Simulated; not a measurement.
# Ga2Mo6, PBE: a self-consistent calculation at fixed positions

Program: an electronic-structure code (development build), plane waves with its own PAW datasets. The cell matches entry 4003974 of the Crystallography Open Database, at 1.044 times its volume per atom.

## Input

Lengths are in Å, energies in eV and positions fractional. Keys for the starting density, mixing and convergence are left out.

```yaml
crystal:
  lattice:
    - [5.010288, 0.0, 0.0]
    - [0.0, 5.010288, 0.0]
    - [0.0, 0.0, 5.010288]
  atoms:
    - { symbol: Ga, position: [0.0, 0.0, 0.0] }
    - { symbol: Ga, position: [0.5, 0.5, 0.5] }
    - { symbol: Mo, position: [0.25, 0.0, 0.5] }
    - { symbol: Mo, position: [0.5, 0.75, 0.0] }
    - { symbol: Mo, position: [0.75, 0.0, 0.5] }
    - { symbol: Mo, position: [0.5, 0.25, 0.0] }
    - { symbol: Mo, position: [0.0, 0.5, 0.75] }
    - { symbol: Mo, position: [0.0, 0.5, 0.25] }
kpoints:
  mp_grid: { grid: [4, 4, 4], shift: [0.0, 0.0, 0.0] }
magnetization:
  spin_polarized: false
scf:
  occupations: { method: fermi_dirac }
  lower_state_search: "off"
hamiltonian:
  pseudopotentials: { kind: paw }
  xc: pbe
basis:
  ecutwfc: 420
```

## Result

- Free energy: -37303.3414 eV per cell, -4662.9177 eV per atom (its zero depends on the PAW datasets)
- Energy extrapolated to zero smearing: -37303.2793 eV per cell
- Valence electrons: 110
- k-points at the start of the run: 10
- Spin: not polarised

Electrons near each atom are the smooth valence density's integral over a sphere (radii in Å: Ga 1.40, Mo 1.40). The spheres may overlap, only waves up to 11 Å⁻¹ are summed, and the values aren't ionic charges.

| Atom | Electrons |
|---|---|
| Ga 1 | 12.47 |
| Ga 2 | 12.47 |
| Mo 3 | 12.73 |
| Mo 4 | 12.73 |
| Mo 5 | 12.73 |
| Mo 6 | 12.73 |
| Mo 7 | 12.73 |
| Mo 8 | 12.73 |

Long-wave Fourier components of the smooth valence density, as its integral over the cell times exp(-iG·r), in electrons:

| h k l | d, Å | Re | Im |
|---|---|---|---|
| 0 1 1 | 3.543 | 1.76 | 0.00 |
| 0 1 -1 | 3.543 | 1.76 | 0.00 |
| 1 0 1 | 3.543 | 1.76 | 0.00 |
| 1 0 -1 | 3.543 | 1.76 | 0.00 |
| 1 1 0 | 3.543 | 1.76 | 0.00 |
| 1 -1 0 | 3.543 | 1.76 | 0.00 |
| 0 0 2 | 2.505 | 28.8 | 0.00 |
| 0 2 0 | 2.505 | 28.8 | 0.00 |
| 2 0 0 | 2.505 | 28.8 | 0.00 |
| 0 1 2 | 2.241 | 20.9 | 0.00 |
| 0 1 -2 | 2.241 | 20.9 | 0.00 |
| 0 2 1 | 2.241 | -20.9 | 0.00 |
| 0 2 -1 | 2.241 | -20.9 | 0.00 |
| 1 0 2 | 2.241 | -20.9 | 0.00 |

This state isn't known to be the ground state.
